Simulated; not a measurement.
# Be16O16, r2SCAN +U: a self-consistent calculation at fixed positions

Program: an electronic-structure code (development build), plane waves with its own PAW datasets. The cell is a crystal's, with a point defect. It was generated, and needn't be a real material.

## Input

Lengths are in Å, energies in eV and positions fractional. Keys for the starting density, mixing and convergence are left out.

```yaml
crystal:
  lattice:
    - [5.46827563, 0.0, 0.0]
    - [-2.73413781, 4.73566561, 0.0]
    - [0.0, 0.0, 8.83126514]
  atoms:
    - { symbol: Be, position: [0.166666667, 0.833333333, 0.0] }
    - { symbol: Be, position: [0.166666667, 0.833333333, 0.5] }
    - { symbol: Be, position: [0.189935452, 0.344967726, 0.004223284] }
    - { symbol: Be, position: [0.166666667, 0.333333333, 0.5] }
    - { symbol: Be, position: [0.655032274, 0.810064548, 0.004223284] }
    - { symbol: Be, position: [0.666666667, 0.833333333, 0.5] }
    - { symbol: Be, position: [0.655032274, 0.344967726, 0.004223284] }
    - { symbol: Be, position: [0.666666667, 0.333333333, 0.5] }
    - { symbol: Be, position: [0.333333333, 0.666666667, 0.25] }
    - { symbol: Be, position: [0.333333333, 0.666666667, 0.75] }
    - { symbol: Be, position: [0.333333333, 0.166666667, 0.25] }
    - { symbol: Be, position: [0.333333333, 0.166666667, 0.75] }
    - { symbol: Be, position: [0.833333333, 0.666666667, 0.25] }
    - { symbol: Be, position: [0.833333333, 0.666666667, 0.75] }
    - { symbol: Be, position: [0.833333333, 0.166666667, 0.25] }
    - { symbol: Be, position: [0.833333333, 0.166666667, 0.736827029] }
    - { symbol: O, position: [0.166666667, 0.833333333, 0.1895] }
    - { symbol: O, position: [0.166666667, 0.833333333, 0.6895] }
    - { symbol: O, position: [0.166666667, 0.333333333, 0.1895] }
    - { symbol: O, position: [0.166666667, 0.333333333, 0.6895] }
    - { symbol: O, position: [0.666666667, 0.833333333, 0.1895] }
    - { symbol: O, position: [0.666666667, 0.833333333, 0.6895] }
    - { symbol: O, position: [0.666666667, 0.333333333, 0.1895] }
    - { symbol: O, position: [0.666666667, 0.333333333, 0.6895] }
    - { symbol: O, position: [0.333333333, 0.666666667, 0.4395] }
    - { symbol: O, position: [0.333333333, 0.666666667, 0.9395] }
    - { symbol: O, position: [0.333333333, 0.166666667, 0.4395] }
    - { symbol: O, position: [0.333333333, 0.166666667, 0.9395] }
    - { symbol: O, position: [0.833333333, 0.666666667, 0.4395] }
    - { symbol: O, position: [0.833333333, 0.666666667, 0.9395] }
    - { symbol: O, position: [0.833333333, 0.166666667, 0.4395] }
    - { symbol: O, position: [0.833333333, 0.166666667, 0.9395], spin: 1.0 }
kpoints:
  mp_grid: { grid: [4, 4, 2], shift: [0.0, 0.0, 0.0] }
magnetization:
  spin_polarized: true
scf:
  occupations: { method: fermi_dirac, width: 0.0199 }
hamiltonian:
  pseudopotentials: { kind: paw }
  xc: r2scan
  hubbard:
    projectors: all-electron-ortho-atomic
    sites: [{ species: O, l: p, u_eff: 7.73 }]
basis:
  ecutwfc: 500
total_charge: 1
```

## Result

- Free energy: -10624.8741 eV per cell, -332.0273 eV per atom (its zero depends on the PAW datasets)
- Energy extrapolated to zero smearing: -10624.8741 eV per cell
- Valence electrons: 127
- k-points at the start of the run: 8
- Spin: collinear
- Total spin moment of the cell: about 1.0 μB

Electrons near each atom are the smooth valence density's integral over a sphere (radii in Å: Be 1.31, O 0.95). The spheres may overlap, only waves up to 11 Å⁻¹ are summed, and the values aren't ionic charges. The spin moments are the program's own, from other spheres that don't overlap.

| Atom | Electrons | Spin moment, μB |
|---|---|---|
| Be 1 | 4.08 | 0.00 |
| Be 2 | 4.08 | 0.00 |
| Be 3 | 4.12 | 0.00 |
| Be 4 | 4.08 | 0.00 |
| Be 5 | 4.12 | 0.00 |
| Be 6 | 4.08 | 0.00 |
| Be 7 | 4.12 | 0.00 |
| Be 8 | 4.08 | 0.00 |
| Be 9 | 4.08 | 0.00 |
| Be 10 | 4.08 | 0.00 |
| Be 11 | 4.08 | 0.00 |
| Be 12 | 4.08 | 0.00 |
| Be 13 | 4.08 | 0.00 |
| Be 14 | 4.08 | 0.00 |
| Be 15 | 4.07 | 0.00 |
| Be 16 | 4.00 | 0.01 |
| O 17 | 6.01 | 0.00 |
| O 18 | 6.01 | 0.00 |
| O 19 | 6.01 | 0.01 |
| O 20 | 6.01 | 0.01 |
| O 21 | 6.01 | 0.01 |
| O 22 | 6.01 | 0.01 |
| O 23 | 6.01 | 0.01 |
| O 24 | 6.01 | 0.01 |
| O 25 | 6.01 | 0.00 |
| O 26 | 6.03 | 0.00 |
| O 27 | 6.01 | 0.00 |
| O 28 | 6.03 | 0.00 |
| O 29 | 6.01 | 0.00 |
| O 30 | 6.03 | 0.00 |
| O 31 | 6.01 | 0.00 |
| O 32 | 5.60 | 0.71 |

Long-wave Fourier components of the smooth valence density, as its integral over the cell times exp(-iG·r), in electrons:

| h k l | d, Å | Re | Im |
|---|---|---|---|
| 0 0 1 | 8.831 | -0.41 | -0.24 |
| 0 1 0 | 4.736 | -0.40 | 0.49 |
| 1 0 0 | 4.736 | -0.40 | -0.49 |
| 1 -1 0 | 4.736 | 0.40 | -0.49 |
| 0 0 2 | 4.416 | -0.15 | -0.47 |
| 0 1 1 | 4.173 | -0.54 | 0.40 |
| 0 1 -1 | 4.173 | -0.28 | 0.51 |
| 1 0 1 | 4.173 | -0.28 | -0.51 |
| 1 0 -1 | 4.173 | -0.54 | -0.40 |
| 1 -1 1 | 4.173 | 0.54 | -0.40 |
| 1 -1 -1 | 4.173 | 0.28 | -0.51 |
| 0 1 2 | 3.229 | -0.50 | 0.06 |
| 0 1 -2 | 3.229 | 0.00 | 0.38 |
| 1 0 2 | 3.229 | 0.00 | -0.38 |

This state isn't known to be the ground state.
